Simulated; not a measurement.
# Se2Mn2, PBE: a self-consistent calculation at fixed positions

Program: an electronic-structure code (development build), plane waves with its own PAW datasets. The cell is a known structure type with other elements put in, at an estimated volume. It was generated, and needn't be a real material.

## Input

Lengths are in Å, energies in eV and positions fractional. Keys for the starting density, mixing and convergence are left out.

```yaml
crystal:
  lattice:
    - [0.0, 2.794944, 2.794944]
    - [2.794944, 0.0, 2.794944]
    - [5.589888, 5.589888, 0.0]
  atoms:
    - { symbol: Se, position: [0.25, 0.25, 0.125] }
    - { symbol: Mn, position: [0.0, 0.0, 0.0], spin: 2.65, spin_axis: [-0.49083, 0.23234, -0.8397] }
    - { symbol: Se, position: [0.25, 0.25, 0.625] }
    - { symbol: Mn, position: [0.0, 0.0, 0.5], spin: 2.65, spin_axis: [0.58431, -0.81099, 0.0295] }
kpoints:
  mp_grid: { grid: [6, 6, 3], shift: [0.0, 0.0, 0.0] }
magnetization:
  noncollinear: true
  spin_orbit: false
scf:
  occupations: { method: fermi_dirac }
hamiltonian:
  pseudopotentials: { kind: paw }
  xc: pbe
basis:
  ecutwfc: 420
```

## Result

The moments were held by a constraint that the input above leaves out: spin_locking {"lock_directions": true}.

- Free energy: -18737.1360 eV per cell, -4684.2840 eV per atom (its zero depends on the PAW datasets)
- Energy extrapolated to zero smearing: -18737.1154 eV per cell
- Valence electrons: 62
- k-points at the start of the run: 108 (the crystal's symmetry wasn't imposed)
- Spin: spinor wavefunctions
- Total spin moment of the cell: about (0.4, -2.6, -3.6) μB

Electrons near each atom are the smooth valence density's integral over a sphere (radii in Å: Se 1.40, Mn 1.40). The spheres may overlap, only waves up to 11 Å⁻¹ are summed, and the values aren't ionic charges. The spin moments are the program's own, under a smooth weight round each atom that overlaps its neighbours', so an atom can show some of a neighbour's spin and they needn't add up to the total.

| Atom | Electrons | Spin moment (x, y, z), μB |
|---|---|---|
| Se 1 | 15.28 | -0.05, 0.00, -0.12 |
| Mn 2 | 14.30 | -1.83, 0.86, -3.14 |
| Se 3 | 15.28 | 0.07, -0.11, -0.03 |
| Mn 4 | 14.30 | 2.18, -3.03, 0.10 |

Long-wave Fourier components of the smooth valence density, as its integral over the cell times exp(-iG·r), in electrons:

| h k l | d, Å | Re | Im |
|---|---|---|---|
| 1 0 0 | 3.227 | 21.5 | -22.9 |
| 0 0 2 | 3.227 | 21.5 | -22.8 |
| 0 1 0 | 3.227 | 21.5 | -22.9 |
| 1 1 2 | 3.227 | 21.5 | 22.9 |
| 0 1 2 | 2.795 | -0.98 | 0.01 |
| 1 0 2 | 2.795 | -0.98 | 0.01 |
| 1 1 0 | 2.795 | -0.98 | -0.01 |
| 0 1 -2 | 1.976 | 30.3 | -0.01 |
| 1 0 -2 | 1.976 | 30.3 | -0.01 |
| 1 -1 0 | 1.976 | 30.3 | 0.00 |
| 1 1 4 | 1.976 | 30.3 | 0.01 |
| 1 2 2 | 1.976 | 30.3 | 0.00 |
| 2 1 2 | 1.976 | 30.3 | 0.00 |
| 1 1 -2 | 1.685 | 12.4 | -12.8 |
